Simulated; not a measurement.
# EuPd3B, PBE: a self-consistent calculation at fixed positions

Program: an electronic-structure code (development build), plane waves with its own PAW datasets. The cell is strained, with displaced atoms. It was generated, and needn't be a real material.

## Input

Lengths are in Å, energies in eV and positions fractional. Keys for the starting density, mixing and convergence are left out.

```yaml
crystal:
  lattice:
    - [4.09976, 0.039496, -0.009106]
    - [0.039496, 3.983304, 0.051143]
    - [-0.009106, 0.051143, 4.071051]
  atoms:
    - { symbol: Eu, position: [0.987559, 0.006718, 0.006444] }
    - { symbol: Pd, position: [0.999294, 0.485559, 0.517318] }
    - { symbol: Pd, position: [0.508305, 0.995741, 0.502577] }
    - { symbol: Pd, position: [0.511307, 0.465601, 0.987776] }
    - { symbol: B, position: [0.484813, 0.491254, 0.503376] }
kpoints:
  mp_grid: { grid: [5, 5, 5], shift: [0.0, 0.0, 0.5] }
magnetization:
  spin_polarized: true
scf:
  occupations: { method: fermi_dirac, width: 0.0113 }
hamiltonian:
  pseudopotentials: { kind: paw }
  xc: pbe
basis:
  ecutwfc: 420
```

## Result

- Free energy: -29841.3014 eV per cell, -5968.2603 eV per atom (its zero depends on the PAW datasets)
- Energy extrapolated to zero smearing: -29841.2999 eV per cell
- Valence electrons: 74
- k-points at the start of the run: 63
- Spin: collinear
- Total spin moment of the cell: about 6.7 μB

Electrons near each atom are the smooth valence density's integral over a sphere (radii in Å: Eu 1.40, Pd 1.40, B 1.15). The spheres may overlap, only waves up to 11 Å⁻¹ are summed, and the values aren't ionic charges. The spin moments are the program's own, from other spheres that don't overlap.

| Atom | Electrons | Spin moment, μB |
|---|---|---|
| Eu 1 | 15.17 | 6.49 |
| Pd 2 | 17.84 | -0.02 |
| Pd 3 | 17.90 | -0.01 |
| Pd 4 | 17.87 | -0.04 |
| B 5 | 3.76 | -0.02 |

Long-wave Fourier components of the smooth valence density, as its integral over the cell times exp(-iG·r), in electrons:

| h k l | d, Å | Re | Im |
|---|---|---|---|
| 1 0 0 | 4.099 | -3.83 | 2.56 |
| 0 0 1 | 4.070 | -3.82 | 2.39 |
| 0 1 0 | 3.982 | -3.46 | -4.50 |
| 1 0 -1 | 2.895 | -0.51 | 1.27 |
| 1 1 0 | 2.885 | -0.69 | 1.39 |
| 0 1 1 | 2.883 | -0.15 | -4.33 |
| 1 0 1 | 2.881 | -0.61 | 0.80 |
| 1 -1 0 | 2.829 | -1.09 | -0.14 |
| 0 1 -1 | 2.811 | -0.76 | 0.27 |
| 1 1 1 | 2.370 | 34.2 | 1.37 |
| 1 -1 -1 | 2.346 | 33.3 | -2.50 |
| 1 1 -1 | 2.337 | 33.7 | 2.78 |
| 1 -1 1 | 2.300 | 32.8 | -3.89 |
| 2 0 0 | 2.050 | 29.5 | -0.74 |

This state isn't known to be the ground state.
